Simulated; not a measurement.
# F6Bi2Cu, r2SCAN: a self-consistent calculation at fixed positions

Program: an electronic-structure code (development build), plane waves with its own PAW datasets. The cell is a known structure type with other elements put in, at an estimated volume. It was generated, and needn't be a real material.

## Input

Lengths are in Å, energies in eV and positions fractional. Keys for the starting density, mixing and convergence are left out.

```yaml
crystal:
  lattice:
    - [-2.94464849, 2.94464849, 4.16152873]
    - [2.94464849, -2.94464849, 4.16152873]
    - [2.94464849, 2.94464849, -4.16152873]
  atoms:
    - { symbol: F, position: [0.199, 0.199, 0.0] }
    - { symbol: F, position: [0.801, 0.801, 0.0] }
    - { symbol: F, position: [0.197, 0.197, 0.394] }
    - { symbol: F, position: [0.197, 0.803, 0.0] }
    - { symbol: F, position: [0.803, 0.803, 0.606] }
    - { symbol: F, position: [0.803, 0.197, 0.0] }
    - { symbol: Bi, position: [0.75, 0.25, 0.5] }
    - { symbol: Bi, position: [0.25, 0.75, 0.5] }
    - { symbol: Cu, position: [0.0, 0.0, 0.0] }
kpoints:
  mp_grid: { grid: [4, 4, 4], shift: [0.0, 0.0, 0.0] }
magnetization:
  spin_polarized: false
scf:
  occupations: { method: fermi_dirac, width: 0.1262 }
  lower_state_search: "off"
hamiltonian:
  pseudopotentials: { kind: paw }
  xc: r2scan
basis:
  ecutwfc: 500
```

## Result

- Free energy: -36301.6634 eV per cell, -4033.5182 eV per atom (its zero depends on the PAW datasets)
- Energy extrapolated to zero smearing: -36301.4647 eV per cell
- Valence electrons: 91
- k-points at the start of the run: 13
- Spin: not polarised

Electrons near each atom are the smooth valence density's integral over a sphere (radii in Å: F 0.96, Bi 1.40, Cu 1.40). The spheres may overlap, only waves up to 11 Å⁻¹ are summed, and the values aren't ionic charges.

| Atom | Electrons |
|---|---|
| F 1 | 6.83 |
| F 2 | 6.83 |
| F 3 | 6.84 |
| F 4 | 6.84 |
| F 5 | 6.84 |
| F 6 | 6.84 |
| Bi 7 | 12.36 |
| Bi 8 | 12.36 |
| Cu 9 | 24.53 |

Long-wave Fourier components of the smooth valence density, as its integral over the cell times exp(-iG·r), in electrons:

| h k l | d, Å | Re | Im |
|---|---|---|---|
| 0 1 0 | 4.808 | 29.0 | 0.00 |
| 0 1 -1 | 4.808 | 29.0 | 0.00 |
| 1 0 0 | 4.808 | 29.0 | 0.00 |
| 1 0 -1 | 4.808 | 29.0 | 0.00 |
| 0 0 1 | 4.164 | 10.8 | 0.00 |
| 1 -1 0 | 4.164 | 10.8 | 0.00 |
| 1 1 -1 | 4.162 | 10.6 | 0.00 |
| 1 -1 1 | 2.945 | 23.3 | 0.00 |
| 1 -1 -1 | 2.945 | 23.3 | 0.00 |
| 2 0 -1 | 2.944 | 23.1 | 0.00 |
| 0 2 -1 | 2.944 | 23.1 | 0.00 |
| 1 1 0 | 2.944 | 23.1 | 0.00 |
| 1 1 -2 | 2.944 | 23.1 | 0.00 |
| 2 -1 0 | 2.511 | 11.1 | 0.00 |

This state isn't known to be the ground state.
